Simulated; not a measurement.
# Pt2Ga3Pb5, a composed functional: a self-consistent calculation at fixed positions

Program: an electronic-structure code (development build), plane waves with its own PAW datasets. The cell is a stack of two films. It was generated, and needn't be a real material.

## Input

Lengths are in Å, energies in eV and positions fractional. Keys for the starting density, mixing and convergence are left out.

```yaml
crystal:
  lattice:
    - [3.786582, -0.012366, 0.083002]
    - [-1.62173, 3.574268, -0.08769]
    - [0.402273, -0.281968, 17.824432]
  atoms:
    - { symbol: Pt, position: [0.256702, 0.533651, 0.222262] }
    - { symbol: Pt, position: [0.535971, 0.204517, 0.107277] }
    - { symbol: Ga, position: [0.827686, 0.914624, 0.16193] }
    - { symbol: Ga, position: [0.109199, 0.560222, 0.051341] }
    - { symbol: Ga, position: [0.614712, 0.199036, 0.298836] }
    - { symbol: Pb, position: [0.336145, 0.855214, 0.416189] }
    - { symbol: Pb, position: [0.898934, 0.357242, 0.536417] }
    - { symbol: Pb, position: [0.504025, 0.990914, 0.671948] }
    - { symbol: Pb, position: [0.961709, 0.429522, 0.772678] }
    - { symbol: Pb, position: [0.315037, 0.865069, 0.907894] }
kpoints:
  mp_grid: { grid: [5, 5, 1], shift: [0.5, 0.0, 0.0] }
magnetization:
  spin_polarized: false
scf:
  occupations: { method: fermi_dirac }
  lower_state_search: "off"
hamiltonian:
  pseudopotentials: { kind: paw }
  xc:
    exchange: { pbe: { weight: 1.0, kappa: 0.737, mu: 0.2496 } }
    correlation: pbe
basis:
  ecutwfc: 420
```

## Result

- Free energy: -96283.4729 eV per cell, -9628.3473 eV per atom (its zero depends on the PAW datasets)
- Energy extrapolated to zero smearing: -96283.3837 eV per cell
- Valence electrons: 145
- k-points at the start of the run: 13
- Spin: not polarised

Electrons near each atom are the smooth valence density's integral over a sphere (radii in Å: Pt 1.40, Ga 1.40, Pb 1.40). The spheres may overlap, only waves up to 11 Å⁻¹ are summed, and the values aren't ionic charges.

| Atom | Electrons |
|---|---|
| Pt 1 | 17.16 |
| Pt 2 | 17.42 |
| Ga 3 | 12.89 |
| Ga 4 | 12.31 |
| Ga 5 | 12.06 |
| Pb 6 | 12.11 |
| Pb 7 | 12.05 |
| Pb 8 | 12.21 |
| Pb 9 | 12.19 |
| Pb 10 | 11.97 |

Long-wave Fourier components of the smooth valence density, as its integral over the cell times exp(-iG·r), in electrons:

| h k l | d, Å | Re | Im |
|---|---|---|---|
| 0 0 1 | 17.805 | 13.7 | -26.4 |
| 0 0 2 | 8.903 | -14.4 | -23.4 |
| 0 0 3 | 5.935 | -14.4 | -8.60 |
| 0 0 4 | 4.451 | -2.87 | 3.19 |
| 0 1 0 | 3.568 | 0.28 | -6.68 |
| 0 0 5 | 3.561 | -13.5 | -0.65 |
| 0 1 -1 | 3.519 | -0.54 | 3.76 |
| 0 1 1 | 3.478 | -7.84 | 6.96 |
| 1 0 0 | 3.442 | -8.80 | -8.35 |
| 1 0 1 | 3.397 | 0.35 | 3.09 |
| 1 0 -1 | 3.362 | 3.27 | -19.0 |
| 0 1 -2 | 3.347 | 12.5 | 3.12 |
| 0 1 2 | 3.278 | -10.1 | 9.25 |
| 1 0 2 | 3.241 | 20.4 | -7.78 |

This state isn't known to be the ground state.
